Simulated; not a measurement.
# In2O4H2, PBE: a self-consistent calculation at fixed positions

Program: an electronic-structure code (development build), plane waves with its own PAW datasets. The cell is a known structure type with other elements put in, at an estimated volume. It was generated, and needn't be a real material.

## Input

Lengths are in Å, energies in eV and positions fractional. Keys for the starting density, mixing and convergence are left out.

```yaml
crystal:
  lattice:
    - [5.185299, 0.0, 0.0]
    - [0.0, 4.648005, 0.0]
    - [0.0, 0.0, 3.116183]
  atoms:
    - { symbol: In, position: [0.0, 0.2749, 0.0] }
    - { symbol: In, position: [0.5, 0.7251, 0.5] }
    - { symbol: O, position: [0.344, 0.4987, 0.0] }
    - { symbol: O, position: [0.844, 0.5013, 0.5] }
    - { symbol: O, position: [0.647, 0.9992, 0.0] }
    - { symbol: O, position: [0.147, 0.0008, 0.5] }
    - { symbol: H, position: [0.5166, 0.1998, 0.0] }
    - { symbol: H, position: [0.0166, 0.8002, 0.5] }
kpoints:
  mp_grid: { grid: [4, 4, 6], shift: [0.0, 0.0, 0.0] }
magnetization:
  spin_polarized: false
scf:
  occupations: { method: fermi_dirac }
  lower_state_search: "off"
hamiltonian:
  pseudopotentials: { kind: paw }
  xc: pbe
basis:
  ecutwfc: 420
```

## Result

- Free energy: -13496.9832 eV per cell, -1687.1229 eV per atom (its zero depends on the PAW datasets)
- Energy extrapolated to zero smearing: -13496.9832 eV per cell
- Valence electrons: 52
- k-points at the start of the run: 36
- Spin: not polarised

Electrons near each atom are the smooth valence density's integral over a sphere (radii in Å: In 1.40, O 0.95, H 0.66). The spheres may overlap, only waves up to 11 Å⁻¹ are summed, and the values aren't ionic charges.

| Atom | Electrons |
|---|---|
| In 1 | 11.93 |
| In 2 | 11.93 |
| O 3 | 5.79 |
| O 4 | 5.79 |
| O 5 | 5.79 |
| O 6 | 5.79 |
| H 7 | 0.72 |
| H 8 | 0.72 |

Long-wave Fourier components of the smooth valence density, as its integral over the cell times exp(-iG·r), in electrons:

| h k l | d, Å | Re | Im |
|---|---|---|---|
| 0 1 0 | 4.648 | -2.72 | 0.00 |
| 1 1 0 | 3.461 | 0.05 | -15.5 |
| 1 -1 0 | 3.461 | -0.05 | 15.5 |
| 1 0 1 | 2.671 | 3.04 | -0.26 |
| 1 0 -1 | 2.671 | 3.04 | -0.26 |
| 2 0 0 | 2.593 | 8.79 | -0.43 |
| 0 1 1 | 2.588 | 0.00 | -13.9 |
| 0 1 -1 | 2.588 | 0.00 | -13.9 |
| 0 2 0 | 2.324 | 2.86 | 0.00 |
| 1 1 1 | 2.316 | -2.37 | 11.9 |
| 1 1 -1 | 2.316 | -2.37 | 11.9 |
| 1 -1 1 | 2.316 | -2.37 | 11.9 |
| 1 -1 -1 | 2.316 | -2.37 | 11.9 |
| 2 1 0 | 2.264 | -0.78 | -13.5 |

This state isn't known to be the ground state.
